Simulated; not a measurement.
# Mn2In2O6, PBEsol: a self-consistent calculation at fixed positions

Program: an electronic-structure code (development build), plane waves with its own PAW datasets. The cell is a slab in vacuum. It was generated, and needn't be a real material.

## Input

Lengths are in Å, energies in eV and positions fractional. Keys for the starting density, mixing and convergence are left out.

```yaml
crystal:
  lattice:
    - [5.843054, 0.0, 0.0]
    - [2.520576, 4.678686, 0.0]
    - [0.0, 0.0, 15.751675]
  atoms:
    - { symbol: Mn, position: [0.066453, 0.614278, 0.015157], spin: 4.5 }
    - { symbol: Mn, position: [0.807677, 0.237863, 0.095996], spin: 4.5 }
    - { symbol: In, position: [0.215735, 0.536485, 0.234259], spin: 0.0 }
    - { symbol: In, position: [0.390648, 0.957537, 0.151305], spin: 0.0 }
    - { symbol: O, position: [0.67326, 0.9765, 0.072421], spin: 0.0 }
    - { symbol: O, position: [0.489209, 0.099239, 0.256212], spin: 0.0 }
    - { symbol: O, position: [0.549941, 0.541373, 0.177202], spin: 0.0 }
    - { symbol: O, position: [0.204323, 0.906493, 0.040091], spin: 0.0 }
    - { symbol: O, position: [0.106079, 0.394107, 0.126509], spin: 0.0 }
    - { symbol: O, position: [0.027385, 0.981184, 0.205921], spin: 0.0 }
kpoints:
  mp_grid: { grid: [4, 4, 1], shift: [0.0, 0.0, 0.0] }
magnetization:
  spin_polarized: true
scf:
  occupations: { method: fermi_dirac }
hamiltonian:
  pseudopotentials: { kind: paw }
  xc: pbesol
basis:
  ecutwfc: 420
```

## Result

- Free energy: -22144.7759 eV per cell, -2214.4776 eV per atom (its zero depends on the PAW datasets)
- Energy extrapolated to zero smearing: -22144.7008 eV per cell
- Valence electrons: 92
- k-points at the start of the run: 10
- Spin: collinear
- Total spin moment of the cell: about 1.7 μB

Electrons near each atom are the smooth valence density's integral over a sphere (radii in Å: Mn 1.40, In 1.40, O 0.95). The spheres may overlap, only waves up to 11 Å⁻¹ are summed, and the values aren't ionic charges. The spin moments are the program's own, from other spheres that don't overlap.

| Atom | Electrons | Spin moment, μB |
|---|---|---|
| Mn 1 | 13.87 | 3.83 |
| Mn 2 | 14.19 | -3.06 |
| In 3 | 11.57 | -0.01 |
| In 4 | 12.01 | 0.01 |
| O 5 | 5.56 | 0.06 |
| O 6 | 5.50 | 0.26 |
| O 7 | 5.63 | 0.04 |
| O 8 | 5.50 | 0.10 |
| O 9 | 5.64 | 0.06 |
| O 10 | 5.49 | 0.19 |

Long-wave Fourier components of the smooth valence density, as its integral over the cell times exp(-iG·r), in electrons:

| h k l | d, Å | Re | Im |
|---|---|---|---|
| 0 0 1 | 15.752 | 54.7 | -58.1 |
| 0 0 2 | 7.876 | -2.40 | -49.6 |
| 0 0 3 | 5.251 | -11.5 | -11.9 |
| 1 0 0 | 5.144 | 8.24 | -13.3 |
| 1 0 1 | 4.890 | 2.29 | 0.39 |
| 1 0 -1 | 4.890 | 22.5 | -6.06 |
| 1 1 0 | 4.764 | 2.03 | 10.1 |
| 0 1 0 | 4.679 | 2.08 | -0.07 |
| 1 1 1 | 4.560 | 5.68 | 1.51 |
| 1 1 -1 | 4.560 | -0.97 | 5.83 |
| 0 1 1 | 4.485 | -3.14 | -1.26 |
| 0 1 -1 | 4.485 | 5.87 | 5.18 |
| 1 0 2 | 4.307 | 17.2 | 6.96 |
| 1 0 -2 | 4.307 | 15.6 | 10.5 |

This state isn't known to be the ground state.
